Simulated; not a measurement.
# SeO2Pd2, PBE: a self-consistent calculation at fixed positions

Program: an electronic-structure code (development build), plane waves with its own PAW datasets. The cell is a known structure type with other elements put in, at an estimated volume. It was generated, and needn't be a real material.

## Input

Lengths are in Å, energies in eV and positions fractional. Keys for the starting density, mixing and convergence are left out.

```yaml
crystal:
  lattice:
    - [1.750092, 3.031246, 0.0]
    - [-1.750092, 3.031246, 0.0]
    - [0.0, 0.0, 6.232579]
  atoms:
    - { symbol: Se, position: [0.0, 0.0, 0.0] }
    - { symbol: O, position: [0.3333, 0.3334, 0.62] }
    - { symbol: O, position: [0.6667, 0.6666, 0.38] }
    - { symbol: Pd, position: [0.3333, 0.3334, 0.29] }
    - { symbol: Pd, position: [0.6667, 0.6666, 0.71] }
kpoints:
  mp_grid: { grid: [6, 6, 3], shift: [0.0, 0.0, 0.5] }
magnetization:
  spin_polarized: false
scf:
  occupations: { method: fermi_dirac }
  lower_state_search: "off"
hamiltonian:
  pseudopotentials: { kind: paw }
  xc: pbe
basis:
  ecutwfc: 420
```

## Result

- Free energy: -20544.4463 eV per cell, -4108.8893 eV per atom (its zero depends on the PAW datasets)
- Energy extrapolated to zero smearing: -20544.3914 eV per cell
- Valence electrons: 64
- k-points at the start of the run: 34
- Spin: not polarised

Electrons near each atom are the smooth valence density's integral over a sphere (radii in Å: Se 1.40, O 0.95, Pd 1.40). The spheres may overlap, only waves up to 11 Å⁻¹ are summed, and the values aren't ionic charges.

| Atom | Electrons |
|---|---|
| Se 1 | 14.94 |
| O 2 | 5.60 |
| O 3 | 5.60 |
| Pd 4 | 17.44 |
| Pd 5 | 17.44 |

Long-wave Fourier components of the smooth valence density, as its integral over the cell times exp(-iG·r), in electrons:

| h k l | d, Å | Re | Im |
|---|---|---|---|
| 0 0 1 | 6.233 | -1.70 | 0.00 |
| 0 0 2 | 3.116 | -9.25 | 0.00 |
| 0 1 0 | 3.031 | -5.20 | 0.00 |
| 1 0 0 | 3.031 | -5.19 | 0.00 |
| 1 1 0 | 3.031 | -5.19 | 0.00 |
| 0 1 1 | 2.726 | 2.71 | 0.00 |
| 0 1 -1 | 2.726 | 28.8 | 0.00 |
| 1 0 1 | 2.726 | 2.69 | 0.00 |
| 1 0 -1 | 2.726 | 28.8 | 0.00 |
| 1 1 1 | 2.726 | 28.8 | 0.00 |
| 1 1 -1 | 2.726 | 2.69 | 0.00 |
| 0 1 2 | 2.173 | 16.7 | 0.00 |
| 0 1 -2 | 2.173 | 14.3 | 0.00 |
| 1 0 2 | 2.173 | 16.7 | 0.00 |

This state isn't known to be the ground state.
